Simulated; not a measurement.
# ZnS, PBE: a self-consistent calculation at fixed positions

Program: an electronic-structure code (development build), plane waves with its own PAW datasets. The cell is a known structure type with other elements put in, then strained and with its atoms displaced. It was generated, and needn't be a real material.

## Input

Lengths are in Å, energies in eV and positions fractional. Keys for the starting density, mixing and convergence are left out.

```yaml
crystal:
  lattice:
    - [0.008924, 2.698129, 2.652938]
    - [2.681281, -0.010683, 2.672545]
    - [2.66858, 2.705035, 0.002018]
  atoms:
    - { symbol: Zn, position: [0.998236, 0.012292, 0.989073], spin: 0.5 }
    - { symbol: S, position: [0.287163, 0.241362, 0.239204], spin: 0.5 }
kpoints:
  mp_grid: { grid: [6, 6, 6], shift: [0.5, 0.5, 0.0] }
magnetization:
  spin_polarized: true
scf:
  occupations: { method: fermi_dirac, width: 0.0316 }
hamiltonian:
  pseudopotentials: { kind: paw }
  xc: pbe
basis:
  ecutwfc: 420
total_charge: -1.0
```

## Result

- Free energy: -4212.8312 eV per cell, -2106.4156 eV per atom (its zero depends on the PAW datasets)
- Energy extrapolated to zero smearing: -4212.8281 eV per cell
- Valence electrons: 19
- k-points at the start of the run: 108
- Spin: collinear, with every site's spin moment under 0.01 μB

Electrons near each atom are the smooth valence density's integral over a sphere (radii in Å: Zn 1.40, S 1.32). The spheres may overlap, only waves up to 11 Å⁻¹ are summed, and the values aren't ionic charges.

| Atom | Electrons |
|---|---|
| Zn 1 | 11.90 |
| S 2 | 5.73 |

Long-wave Fourier components of the smooth valence density, as its integral over the cell times exp(-iG·r), in electrons:

| h k l | d, Å | Re | Im |
|---|---|---|---|
| 0 1 0 | 3.111 | 8.73 | -3.46 |
| 1 1 1 | 3.094 | 8.89 | 2.79 |
| 0 0 1 | 3.091 | 8.74 | -2.18 |
| 1 0 0 | 3.080 | 7.91 | -2.58 |
| 1 0 1 | 2.707 | 5.74 | 1.01 |
| 0 1 1 | 2.670 | 5.74 | -0.33 |
| 1 1 0 | 2.662 | 5.72 | -0.13 |
| 0 1 -1 | 1.904 | 6.70 | -0.90 |
| 1 -1 0 | 1.902 | 6.73 | 0.35 |
| 1 1 2 | 1.900 | 6.75 | 0.41 |
| 1 2 1 | 1.893 | 6.69 | -0.49 |
| 2 1 1 | 1.892 | 6.67 | -0.13 |
| 1 0 -1 | 1.878 | 6.60 | -0.52 |
| 1 -1 1 | 1.633 | 5.16 | 0.68 |

This state isn't known to be the ground state.
